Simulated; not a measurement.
# Re3Ti3Ir2W2, r2SCAN: a self-consistent calculation at fixed positions

Program: an electronic-structure code (development build), plane waves with its own PAW datasets. The cell is a stack of two films. It was generated, and needn't be a real material.

## Input

Lengths are in Å, energies in eV and positions fractional. Keys for the starting density, mixing and convergence are left out.

```yaml
crystal:
  lattice:
    - [2.946188, 0.098439, -0.025815]
    - [0.154452, 4.607129, -0.007542]
    - [-0.10001, -0.018623, 11.329783]
  atoms:
    - { symbol: Re, position: [0.405529, 0.604673, 0.088491] }
    - { symbol: Re, position: [0.397112, 0.117385, 0.282232] }
    - { symbol: Re, position: [0.431218, 0.620219, 0.490291] }
    - { symbol: Ti, position: [0.900244, 0.120956, 0.094975] }
    - { symbol: Ti, position: [0.924428, 0.599333, 0.290702] }
    - { symbol: Ti, position: [0.952092, 0.100156, 0.4795] }
    - { symbol: Ir, position: [0.695727, 0.233778, 0.70527] }
    - { symbol: Ir, position: [0.635002, 0.89222, 0.884825] }
    - { symbol: W, position: [0.199816, 0.746415, 0.696884] }
    - { symbol: W, position: [0.135425, 0.418271, 0.881062] }
kpoints:
  mp_grid: { grid: [6, 4, 2], shift: [0.5, 0.5, 0.5] }
magnetization:
  spin_polarized: false
scf:
  occupations: { method: fermi_dirac }
  lower_state_search: "off"
hamiltonian:
  pseudopotentials: { kind: paw }
  xc: r2scan
basis:
  ecutwfc: 500
```

## Result

- Free energy: -84848.6654 eV per cell, -8484.8665 eV per atom (its zero depends on the PAW datasets)
- Energy extrapolated to zero smearing: -84848.5371 eV per cell
- Valence electrons: 143
- k-points at the start of the run: 24
- Spin: not polarised

Electrons near each atom are the smooth valence density's integral over a sphere (radii in Å: Re 1.40, Ti 1.40, Ir 1.40, W 1.40). The spheres may overlap, only waves up to 11 Å⁻¹ are summed, and the values aren't ionic charges.

| Atom | Electrons |
|---|---|
| Re 1 | 13.78 |
| Re 2 | 13.86 |
| Re 3 | 13.83 |
| Ti 4 | 11.30 |
| Ti 5 | 11.28 |
| Ti 6 | 11.19 |
| Ir 7 | 16.33 |
| Ir 8 | 16.35 |
| W 9 | 12.77 |
| W 10 | 12.78 |

Long-wave Fourier components of the smooth valence density, as its integral over the cell times exp(-iG·r), in electrons:

| h k l | d, Å | Re | Im |
|---|---|---|---|
| 0 0 1 | 11.328 | 3.28 | 6.53 |
| 0 0 2 | 5.664 | -7.46 | 4.33 |
| 0 1 0 | 4.599 | 0.34 | 0.96 |
| 0 1 -1 | 4.265 | 1.29 | -0.23 |
| 0 1 1 | 4.258 | -1.63 | 2.54 |
| 0 0 3 | 3.776 | -4.89 | -4.92 |
| 0 1 -2 | 3.575 | 0.17 | 5.16 |
| 0 1 2 | 3.566 | -5.80 | 10.2 |
| 1 0 0 | 2.941 | -4.16 | 1.13 |
| 0 1 -3 | 2.922 | 3.44 | -5.36 |
| 0 1 3 | 2.915 | -4.52 | -1.97 |
| 1 0 -1 | 2.859 | 3.08 | 4.48 |
| 1 0 1 | 2.835 | -6.82 | 0.00 |
| 0 0 4 | 2.832 | 2.51 | 1.33 |

This state isn't known to be the ground state.
